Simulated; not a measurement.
# SnNiF6, r2SCAN: a self-consistent calculation at fixed positions

Program: an electronic-structure code (development build), plane waves with its own PAW datasets. The cell is a known structure type with other elements put in, at an estimated volume. It was generated, and needn't be a real material.

## Input

Lengths are in Å, energies in eV and positions fractional. Keys for the starting density, mixing and convergence are left out.

```yaml
crystal:
  lattice:
    - [2.72045997, 4.71196684, 0.0]
    - [-2.72045997, 4.71196684, 0.0]
    - [0.0, -3.14131089, 4.73893002]
  atoms:
    - { symbol: Sn, position: [0.0, 0.0, 0.0] }
    - { symbol: Ni, position: [0.5, 0.5, 0.5] }
    - { symbol: F, position: [0.421, 0.809, 0.249] }
    - { symbol: F, position: [0.019, 0.421, 0.249] }
    - { symbol: F, position: [0.809, 0.019, 0.249] }
    - { symbol: F, position: [0.579, 0.191, 0.751] }
    - { symbol: F, position: [0.981, 0.579, 0.751] }
    - { symbol: F, position: [0.191, 0.981, 0.751] }
kpoints:
  mp_grid: { grid: [4, 4, 4], shift: [0.0, 0.0, 0.5] }
magnetization:
  spin_polarized: true
scf:
  occupations: { method: fermi_dirac, width: 0.0428 }
hamiltonian:
  pseudopotentials: { kind: paw }
  xc: r2scan
basis:
  ecutwfc: 500
```

## Result

- Free energy: -16741.8364 eV per cell, -2092.7295 eV per atom (its zero depends on the PAW datasets)
- Energy extrapolated to zero smearing: -16741.8364 eV per cell
- Valence electrons: 74
- k-points at the start of the run: 12
- Spin: collinear
- Total spin moment of the cell: about 2.0 μB

Electrons near each atom are the smooth valence density's integral over a sphere (radii in Å: Sn 1.40, Ni 1.38, F 0.96). The spheres may overlap, only waves up to 11 Å⁻¹ are summed, and the values aren't ionic charges. The spin moments are the program's own, from other spheres that don't overlap.

| Atom | Electrons | Spin moment, μB |
|---|---|---|
| Sn 1 | 12.31 | 0.00 |
| Ni 2 | 16.26 | 1.81 |
| F 3 | 6.68 | 0.03 |
| F 4 | 6.68 | 0.03 |
| F 5 | 6.68 | 0.03 |
| F 6 | 6.68 | 0.03 |
| F 7 | 6.68 | 0.03 |
| F 8 | 6.68 | 0.03 |

Long-wave Fourier components of the smooth valence density, as its integral over the cell times exp(-iG·r), in electrons:

| h k l | d, Å | Re | Im |
|---|---|---|---|
| 0 0 1 | 4.739 | -4.66 | 0.00 |
| 0 1 0 | 4.473 | 1.10 | 0.00 |
| 1 0 0 | 4.473 | 1.10 | 0.00 |
| 1 1 -1 | 4.473 | 1.10 | 0.00 |
| 0 1 -1 | 3.928 | 20.0 | 0.00 |
| 1 0 -1 | 3.928 | 20.0 | 0.00 |
| 1 1 0 | 3.928 | 20.0 | 0.00 |
| 0 1 1 | 2.837 | 24.2 | 0.00 |
| 1 0 1 | 2.837 | 24.2 | 0.00 |
| 1 1 -2 | 2.837 | 24.2 | 0.00 |
| 1 -1 0 | 2.720 | 6.32 | 0.00 |
| 1 2 -1 | 2.720 | 6.32 | 0.00 |
| 2 1 -1 | 2.720 | 6.32 | 0.00 |
| 0 1 -2 | 2.434 | -9.99 | 0.00 |

This state isn't known to be the ground state.
